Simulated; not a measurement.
# MnSnIr, HSE06: a self-consistent calculation at fixed positions

Program: an electronic-structure code (development build), plane waves with its own PAW datasets. The cell is strained, with displaced atoms. It was generated, and needn't be a real material.

## Input

Lengths are in Å, energies in eV and positions fractional. Keys for the starting density, mixing and convergence are left out.

```yaml
crystal:
  lattice:
    - [-0.011033, 3.143209, 3.158343]
    - [3.127647, -0.008876, 3.156185]
    - [3.133773, 3.147177, -0.015001]
  atoms:
    - { symbol: Mn, position: [0.005403, 0.958894, 0.023603], spin: 4.5 }
    - { symbol: Sn, position: [0.297396, 0.247087, 0.245205] }
    - { symbol: Ir, position: [0.447069, 0.466817, 0.552798], spin: 1.0 }
kpoints:
  mp_grid: { grid: [3, 3, 3], shift: [0, 0, 0] }
magnetization:
  spin_polarized: true
scf:
  occupations: { method: fermi_dirac }
hamiltonian:
  pseudopotentials: { kind: paw }
  xc: hse06
basis:
  ecutwfc: 420
```

## Result

The hybrid ran on the mesh above. Its free energy and density were then corrected to a 5×5×5 mesh, by adding the change that a PBE run showed between the two meshes.

- Free energy: -21862.3975 eV per cell, -7287.4658 eV per atom (its zero depends on the PAW datasets)
- Valence electrons: 46
- k-points at the start of the run: 14
- Spin: collinear
- Total spin moment of the cell: about 4.6 μB

Electrons near each atom are the smooth valence density's integral over a sphere (radii in Å: Mn 1.40, Sn 1.40, Ir 1.40). The spheres may overlap, only waves up to 11 Å⁻¹ are summed, and the values aren't ionic charges. The spin moments are the program's own, from other spheres that don't overlap.

| Atom | Electrons | Spin moment, μB |
|---|---|---|
| Mn 1 | 13.97 | 4.32 |
| Sn 2 | 12.62 | -0.03 |
| Ir 3 | 15.99 | 0.28 |

Long-wave Fourier components of the smooth valence density, as the integral over the cell of the density times exp(-iG·r), in electrons:

| h k l | d, Å | Re | Im |
|---|---|---|---|
| 0 0 1 | 3.647 | 0.42 | -7.21 |
| 1 0 0 | 3.641 | -2.54 | -13.2 |
| 0 1 0 | 3.638 | -0.37 | -8.91 |
| 1 1 1 | 3.624 | 2.17 | 7.45 |
| 1 1 0 | 3.165 | 11.1 | 10.2 |
| 1 0 1 | 3.150 | 12.6 | 0.36 |
| 0 1 1 | 3.136 | 12.3 | -0.54 |
| 0 1 -1 | 2.237 | 19.6 | 6.77 |
| 1 0 -1 | 2.234 | 19.4 | 3.23 |
| 2 1 1 | 2.228 | 19.3 | 0.75 |
| 1 -1 0 | 2.224 | 20.4 | -3.42 |
| 1 2 1 | 2.222 | 19.9 | 4.13 |
| 1 1 2 | 2.221 | 20.8 | -2.71 |
| 1 1 -1 | 1.911 | 1.83 | -5.97 |

This state isn't known to be the ground state. The atoms' spin moments are those before the correction to the finer mesh.
